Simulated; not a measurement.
# Eu4In2Ge4, r2SCAN: a self-consistent calculation at fixed positions

Program: an electronic-structure code (development build), plane waves with its own PAW datasets. The cell is a known structure type with other elements put in, at an estimated volume. It was generated, and needn't be a real material.

## Input

Lengths are in Å, energies in eV and positions fractional. Keys for the starting density, mixing and convergence are left out.

```yaml
crystal:
  lattice:
    - [7.724816, 0.0, 0.0]
    - [0.0, 7.724816, 0.0]
    - [0.0, 0.0, 4.617183]
  atoms:
    - { symbol: Eu, position: [0.17477, 0.67477, 0.5] }
    - { symbol: Eu, position: [0.32523, 0.17477, 0.5] }
    - { symbol: Eu, position: [0.82523, 0.32523, 0.5] }
    - { symbol: Eu, position: [0.67477, 0.82523, 0.5] }
    - { symbol: In, position: [0.0, 0.0, 0.0] }
    - { symbol: In, position: [0.5, 0.5, 0.0] }
    - { symbol: Ge, position: [0.377, 0.877, 0.0] }
    - { symbol: Ge, position: [0.123, 0.377, 0.0] }
    - { symbol: Ge, position: [0.623, 0.123, 0.0] }
    - { symbol: Ge, position: [0.877, 0.623, 0.0] }
kpoints:
  mp_grid: { grid: [3, 3, 4], shift: [0.0, 0.0, 0.5] }
magnetization:
  spin_polarized: false
scf:
  occupations: { method: fermi_dirac }
  lower_state_search: standard
hamiltonian:
  pseudopotentials: { kind: paw }
  xc: r2scan
basis:
  ecutwfc: 500
```

## Result

- Free energy: -63533.4720 eV per cell, -6353.3472 eV per atom (its zero depends on the PAW datasets)
- Energy extrapolated to zero smearing: -63533.2052 eV per cell
- Valence electrons: 150
- k-points at the start of the run: 6
- Spin: not polarised

Electrons near each atom are the smooth valence density's integral over a sphere (radii in Å: Eu 1.40, In 1.40, Ge 1.40). The spheres may overlap, only waves up to 11 Å⁻¹ are summed, and the values aren't ionic charges.

| Atom | Electrons |
|---|---|
| Eu 1 | 14.65 |
| Eu 2 | 14.65 |
| Eu 3 | 14.65 |
| Eu 4 | 14.65 |
| In 5 | 11.37 |
| In 6 | 11.37 |
| Ge 7 | 12.90 |
| Ge 8 | 12.90 |
| Ge 9 | 12.90 |
| Ge 10 | 12.90 |

Long-wave Fourier components of the smooth valence density, as its integral over the cell times exp(-iG·r), in electrons:

| h k l | d, Å | Re | Im |
|---|---|---|---|
| 1 1 0 | 5.462 | -15.2 | 0.00 |
| 1 -1 0 | 5.462 | -15.2 | 0.00 |
| 0 0 1 | 4.617 | 15.8 | 0.00 |
| 0 2 0 | 3.862 | -7.71 | 0.00 |
| 2 0 0 | 3.862 | -7.71 | 0.00 |
| 1 1 1 | 3.526 | 4.53 | 0.00 |
| 1 1 -1 | 3.526 | 4.53 | 0.00 |
| 1 -1 1 | 3.526 | 4.53 | 0.00 |
| 1 -1 -1 | 3.526 | 4.53 | 0.00 |
| 1 2 0 | 3.455 | -1.58 | 0.00 |
| 1 -2 0 | 3.455 | 1.58 | 0.00 |
| 2 1 0 | 3.455 | 1.58 | 0.00 |
| 2 -1 0 | 3.455 | -1.58 | 0.00 |
| 0 2 1 | 2.962 | 38.0 | 0.00 |

This state isn't known to be the ground state.
